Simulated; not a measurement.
# Ni5HBi2O2I2, PBEsol: a self-consistent calculation at fixed positions

Program: an electronic-structure code (development build), plane waves with its own PAW datasets. The cell is a stack of two films. It was generated, and needn't be a real material.

## Input

Lengths are in Å, energies in eV and positions fractional. Keys for the starting density, mixing and convergence are left out.

```yaml
crystal:
  lattice:
    - [3.812879, 0.014743, 0.02699]
    - [-0.016142, -4.069597, 0.00028]
    - [0.096776, -0.000918, 13.551845]
  atoms:
    - { symbol: Ni, position: [0.166855, 0.766729, 0.257678], spin: 2.0 }
    - { symbol: Ni, position: [0.145074, 0.247578, 0.238062], spin: 2.0 }
    - { symbol: Ni, position: [0.105505, 0.508785, 0.09901], spin: 2.0 }
    - { symbol: H, position: [0.64607, 1.5e-05, 0.114298] }
    - { symbol: Ni, position: [0.704445, 0.528837, 0.201787], spin: 2.0 }
    - { symbol: Ni, position: [0.668617, 0.515843, 0.031954], spin: 2.0 }
    - { symbol: Bi, position: [0.26668, 0.125192, 0.564324] }
    - { symbol: Bi, position: [0.748322, 0.604706, 0.374175] }
    - { symbol: O, position: [0.738172, 0.126565, 0.463596] }
    - { symbol: O, position: [0.335798, 0.577255, 0.467092] }
    - { symbol: I, position: [0.25122, 0.099489, 0.911391] }
    - { symbol: I, position: [0.747392, 0.599596, 0.704724] }
kpoints:
  mp_grid: { grid: [5, 5, 2], shift: [0.0, 0.0, 0.0] }
magnetization:
  spin_polarized: true
scf:
  occupations: { method: fermi_dirac }
hamiltonian:
  pseudopotentials: { kind: paw }
  xc: pbesol
basis:
  ecutwfc: 420
```

## Result

- Free energy: -69501.0049 eV per cell, -5791.7504 eV per atom (its zero depends on the PAW datasets)
- Energy extrapolated to zero smearing: -69500.8706 eV per cell
- Valence electrons: 167
- k-points at the start of the run: 26
- Spin: collinear
- Total spin moment of the cell: about 2.7 μB

Electrons near each atom are the smooth valence density's integral over a sphere (radii in Å: Ni 1.38, H 0.66, Bi 1.40, O 0.95, I 1.40). The spheres may overlap, only waves up to 11 Å⁻¹ are summed, and the values aren't ionic charges. The spin moments are the program's own, from other spheres that don't overlap.

| Atom | Electrons | Spin moment, μB |
|---|---|---|
| Ni 1 | 18.70 | 0.33 |
| Ni 2 | 18.52 | 0.49 |
| Ni 3 | 18.52 | 0.77 |
| H 4 | 0.44 | -0.01 |
| Ni 5 | 18.63 | 0.28 |
| Ni 6 | 17.91 | 0.75 |
| Bi 7 | 12.62 | 0.00 |
| Bi 8 | 13.09 | 0.00 |
| O 9 | 5.60 | 0.00 |
| O 10 | 5.67 | 0.00 |
| I 11 | 15.00 | 0.06 |
| I 12 | 15.06 | 0.00 |

Long-wave Fourier components of the smooth valence density, as its integral over the cell times exp(-iG·r), in electrons:

| h k l | d, Å | Re | Im |
|---|---|---|---|
| 0 0 1 | 13.551 | 12.7 | -49.3 |
| 0 0 2 | 6.775 | -13.5 | -20.2 |
| 0 0 3 | 4.517 | -1.52 | 16.6 |
| 0 1 0 | 4.069 | -44.7 | 2.87 |
| 0 1 1 | 3.898 | -12.6 | 24.1 |
| 0 1 -1 | 3.897 | -26.5 | -31.4 |
| 1 0 0 | 3.812 | 12.2 | -5.20 |
| 1 0 1 | 3.684 | -2.76 | -19.9 |
| 1 0 -1 | 3.656 | 12.6 | 15.1 |
| 0 1 2 | 3.489 | 7.11 | 13.5 |
| 0 1 -2 | 3.488 | 8.48 | -42.8 |
| 0 0 4 | 3.388 | 25.4 | 12.9 |
| 1 0 2 | 3.343 | -13.5 | -5.22 |
| 1 0 -2 | 3.303 | -23.1 | 7.57 |

This state isn't known to be the ground state.
